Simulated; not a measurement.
# B8Ir7RhCa4, a composed functional: a self-consistent calculation at fixed positions

Program: an electronic-structure code (development build), plane waves with its own PAW datasets. The cell is a crystal's, with a point defect. It was generated, and needn't be a real material.

## Input

Lengths are in Å, energies in eV and positions fractional. Keys for the starting density, mixing and convergence are left out.

```yaml
crystal:
  lattice:
    - [-5.369756, 4.74728, 6.055026]
    - [0.005267, -4.760896, 3.043043]
    - [5.423334, 0.010054, 3.068492]
  atoms:
    - { symbol: B, position: [0.156695, 0.525695, 0.127244] }
    - { symbol: B, position: [0.672117, 0.005336, 0.668293] }
    - { symbol: B, position: [0.314888, 0.9638, 0.316857] }
    - { symbol: B, position: [0.840756, 0.489696, 0.841272] }
    - { symbol: B, position: [0.455863, 0.56107, 0.944587] }
    - { symbol: B, position: [0.954604, 0.104636, 0.452506] }
    - { symbol: B, position: [0.283193, 0.134368, 0.777095] }
    - { symbol: B, position: [0.759884, 0.599057, 0.276028] }
    - { symbol: Ir, position: [0.332329, 0.298431, 0.067719] }
    - { symbol: Ir, position: [0.803245, 0.8517, 0.531768] }
    - { symbol: Ir, position: [0.190421, 0.197963, 0.414143] }
    - { symbol: Rh, position: [0.668419, 0.699569, 0.947865] }
    - { symbol: Ir, position: [0.301859, 0.799321, 0.088113] }
    - { symbol: Ir, position: [0.815556, 0.292809, 0.573214] }
    - { symbol: Ir, position: [0.429805, 0.944825, 0.673035] }
    - { symbol: Ir, position: [0.938067, 0.397146, 0.186494] }
    - { symbol: Ca, position: [0.000606, 0.971423, 0.038275] }
    - { symbol: Ca, position: [0.503441, 0.498584, 0.524849] }
    - { symbol: Ca, position: [0.141587, 0.628041, 0.60946] }
    - { symbol: Ca, position: [0.59958, 0.085915, 0.126926] }
kpoints:
  mp_grid: { grid: [2, 4, 3], shift: [0.5, 0.0, 0.0] }
magnetization:
  spin_polarized: false
scf:
  occupations: { method: fermi_dirac, width: 0.0254 }
  lower_state_search: "off"
hamiltonian:
  pseudopotentials: { kind: paw }
  xc: { exchange: r2scan, correlation: pbesol }
basis:
  ecutwfc: 500
```

## Result

- Free energy: -98724.5510 eV per cell, -4936.2276 eV per atom (its zero depends on the PAW datasets)
- Energy extrapolated to zero smearing: -98724.5479 eV per cell
- Valence electrons: 200
- k-points at the start of the run: 12
- Spin: not polarised

Electrons near each atom are the smooth valence density's integral over a sphere (radii in Å: B 1.15, Ir 1.40, Rh 1.40, Ca 1.40). The spheres may overlap, only waves up to 11 Å⁻¹ are summed, and the values aren't ionic charges.

| Atom | Electrons |
|---|---|
| B 1 | 3.10 |
| B 2 | 3.23 |
| B 3 | 3.46 |
| B 4 | 2.70 |
| B 5 | 3.15 |
| B 6 | 3.40 |
| B 7 | 2.90 |
| B 8 | 2.85 |
| Ir 9 | 16.50 |
| Ir 10 | 16.38 |
| Ir 11 | 16.33 |
| Rh 12 | 16.66 |
| Ir 13 | 16.48 |
| Ir 14 | 16.37 |
| Ir 15 | 16.18 |
| Ir 16 | 16.36 |
| Ca 17 | 8.40 |
| Ca 18 | 8.40 |
| Ca 19 | 8.36 |
| Ca 20 | 8.48 |

Long-wave Fourier components of the smooth valence density, as its integral over the cell times exp(-iG·r), in electrons:

| h k l | d, Å | Re | Im |
|---|---|---|---|
| 1 0 0 | 9.225 | -4.56 | -2.48 |
| 0 0 1 | 5.927 | -1.19 | -8.71 |
| 0 1 0 | 5.446 | 7.48 | -3.04 |
| 1 0 -1 | 5.408 | 1.07 | 3.25 |
| 1 -1 0 | 4.760 | 0.02 | 8.11 |
| 1 0 1 | 4.650 | -29.1 | -29.3 |
| 0 1 1 | 4.644 | -27.5 | 22.4 |
| 1 1 0 | 4.622 | -21.0 | -23.9 |
| 2 0 0 | 4.612 | -25.3 | 25.2 |
| 1 -1 -1 | 4.439 | 2.32 | -2.18 |
| 2 0 -1 | 3.971 | 6.30 | -3.90 |
| 1 1 1 | 3.908 | -5.24 | 0.16 |
| 0 1 -1 | 3.580 | 11.0 | 5.95 |
| 2 -1 0 | 3.579 | -14.5 | 7.90 |

This state isn't known to be the ground state.
